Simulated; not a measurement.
# Cu2P2S2, a composed functional: a self-consistent calculation at fixed positions

Program: an electronic-structure code (development build), plane waves with its own PAW datasets. The cell is a known structure type with other elements put in, at an estimated volume. It was generated, and needn't be a real material.

## Input

Lengths are in Å, energies in eV and positions fractional. Keys for the starting density, mixing and convergence are left out.

```yaml
crystal:
  lattice:
    - [4.59227357, 0.0, 0.0]
    - [0.0, 5.51487533, 0.0]
    - [0.0, 0.0, 3.40014851]
  atoms:
    - { symbol: Cu, position: [0.2806, 0.0, 0.0], spin: 1.0 }
    - { symbol: Cu, position: [0.7194, 0.5, 0.5], spin: 1.0 }
    - { symbol: P, position: [0.0412, 0.374, 0.0] }
    - { symbol: P, position: [0.9588, 0.874, 0.5] }
    - { symbol: S, position: [0.454, 0.6337, 0.0] }
    - { symbol: S, position: [0.546, 0.1337, 0.5] }
kpoints:
  mp_grid: { grid: [2, 2, 3], shift: [0, 0, 0] }
magnetization:
  spin_polarized: true
scf:
  occupations: { method: gaussian, width: 0.03 }
hamiltonian:
  pseudopotentials: { kind: paw }
  xc: { exchange: pbe, correlation: pbe, exx: { coeff: 0.126 } }
basis:
  ecutwfc: 420
```

## Result

The hybrid ran on the mesh above. Its free energy and density were then corrected to a 4×3×5 mesh, by adding the change that a PBE run showed between the two meshes.

- Free energy: -16564.6237 eV per cell, -2760.7706 eV per atom (its zero depends on the PAW datasets)
- Valence electrons: 60
- k-points at the start of the run: 8
- Spin: collinear, with every site's spin moment under 0.01 μB

Electrons near each atom are the smooth valence density's integral over a sphere (radii in Å: Cu 1.40, P 1.39, S 1.32). The spheres may overlap, only waves up to 11 Å⁻¹ are summed, and the values aren't ionic charges.

| Atom | Electrons |
|---|---|
| Cu 1 | 19.40 |
| Cu 2 | 19.40 |
| P 3 | 4.42 |
| P 4 | 4.42 |
| S 5 | 5.57 |
| S 6 | 5.57 |

Long-wave Fourier components of the smooth valence density, as its integral over the cell times exp(-iG·r), in electrons:

| h k l | d, Å | Re | Im |
|---|---|---|---|
| 1 0 0 | 4.592 | -8.27 | 0.00 |
| 1 1 0 | 3.529 | 0.55 | -28.4 |
| 1 -1 0 | 3.529 | -0.55 | -28.4 |
| 0 1 1 | 2.894 | 23.2 | 1.39 |
| 0 1 -1 | 2.894 | 23.2 | 1.39 |
| 0 2 0 | 2.757 | 27.4 | -1.67 |
| 1 0 1 | 2.733 | 0.00 | -29.2 |
| 1 0 -1 | 2.733 | 0.00 | -29.2 |
| 1 1 1 | 2.449 | -4.09 | -3.65 |
| 1 1 -1 | 2.449 | -4.09 | -3.65 |
| 1 -1 1 | 2.449 | -4.09 | 3.65 |
| 1 -1 -1 | 2.449 | -4.09 | 3.65 |
| 1 2 0 | 2.364 | -4.57 | 4.56 |
| 1 -2 0 | 2.364 | -4.57 | -4.56 |

This state isn't known to be the ground state.
